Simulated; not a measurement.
# NaBiCs2Cl6, PBE with spin-orbit coupling: a self-consistent calculation at fixed positions

Program: an electronic-structure code (development build), plane waves with its own PAW datasets. The cell matches entry 4002957 of the Crystallography Open Database, at 0.996 times its volume per atom.

## Input

Lengths are in Å, energies in eV and positions fractional. Keys for the starting density, mixing and convergence are left out.

```yaml
crystal:
  lattice:
    - [0.0, 5.414362, 5.414362]
    - [5.414362, 0.0, 5.414362]
    - [5.414362, 5.414362, 0.0]
  atoms:
    - { symbol: Na, position: [0.0, 0.0, 0.0] }
    - { symbol: Bi, position: [0.5, 0.5, 0.5] }
    - { symbol: Cs, position: [0.25, 0.25, 0.25] }
    - { symbol: Cs, position: [0.75, 0.75, 0.75] }
    - { symbol: Cl, position: [0.7477, 0.2523, 0.2523] }
    - { symbol: Cl, position: [0.2523, 0.7477, 0.2523] }
    - { symbol: Cl, position: [0.2523, 0.7477, 0.7477] }
    - { symbol: Cl, position: [0.7477, 0.2523, 0.7477] }
    - { symbol: Cl, position: [0.2523, 0.2523, 0.7477] }
    - { symbol: Cl, position: [0.7477, 0.7477, 0.2523] }
kpoints:
  mp_grid: { grid: [3, 3, 3], shift: [0.0, 0.0, 0.0] }
magnetization:
  noncollinear: true
  spin_orbit: true
scf:
  occupations: { method: methfessel_paxton, width: 0.0106 }
hamiltonian:
  pseudopotentials: { kind: paw_fr }
  xc: pbe
basis:
  ecutwfc: 420
```

## Result

- Free energy: -31767.7056 eV per cell, -3176.7706 eV per atom (its zero depends on the PAW datasets)
- Energy extrapolated to zero smearing: -31767.7056 eV per cell
- Valence electrons: 84
- k-points at the start of the run: 4
- Spin: spinor wavefunctions, with every site's spin moment under 0.01 μB

Electrons near each atom are the smooth valence density's integral over a sphere (radii in Å: Na 1.40, Bi 1.40, Cs 1.40, Cl 1.28). The spheres may overlap, only waves up to 11 Å⁻¹ are summed, and the values aren't ionic charges.

| Atom | Electrons |
|---|---|
| Na 1 | 8.30 |
| Bi 2 | 12.63 |
| Cs 3 | 6.68 |
| Cs 4 | 6.68 |
| Cl 5 | 6.22 |
| Cl 6 | 6.22 |
| Cl 7 | 6.22 |
| Cl 8 | 6.22 |
| Cl 9 | 6.22 |
| Cl 10 | 6.22 |

Long-wave Fourier components of the smooth valence density, as its integral over the cell times exp(-iG·r), in electrons:

| h k l | d, Å | Re | Im |
|---|---|---|---|
| 0 1 0 | 6.252 | -4.82 | 0.00 |
| 1 0 0 | 6.252 | -4.82 | 0.00 |
| 1 1 1 | 6.252 | -4.82 | 0.00 |
| 0 0 1 | 6.252 | -4.82 | 0.00 |
| 0 1 1 | 5.414 | 18.9 | 0.00 |
| 1 0 1 | 5.414 | 18.9 | 0.00 |
| 1 1 0 | 5.414 | 18.9 | 0.00 |
| 1 -1 0 | 3.829 | 16.3 | 0.00 |
| 1 2 1 | 3.829 | 16.3 | 0.00 |
| 2 1 1 | 3.829 | 16.3 | 0.00 |
| 0 1 -1 | 3.829 | 16.3 | 0.00 |
| 1 0 -1 | 3.829 | 16.3 | 0.00 |
| 1 1 2 | 3.829 | 16.3 | 0.00 |
| 0 2 1 | 3.265 | -1.53 | 0.00 |

This state isn't known to be the ground state.
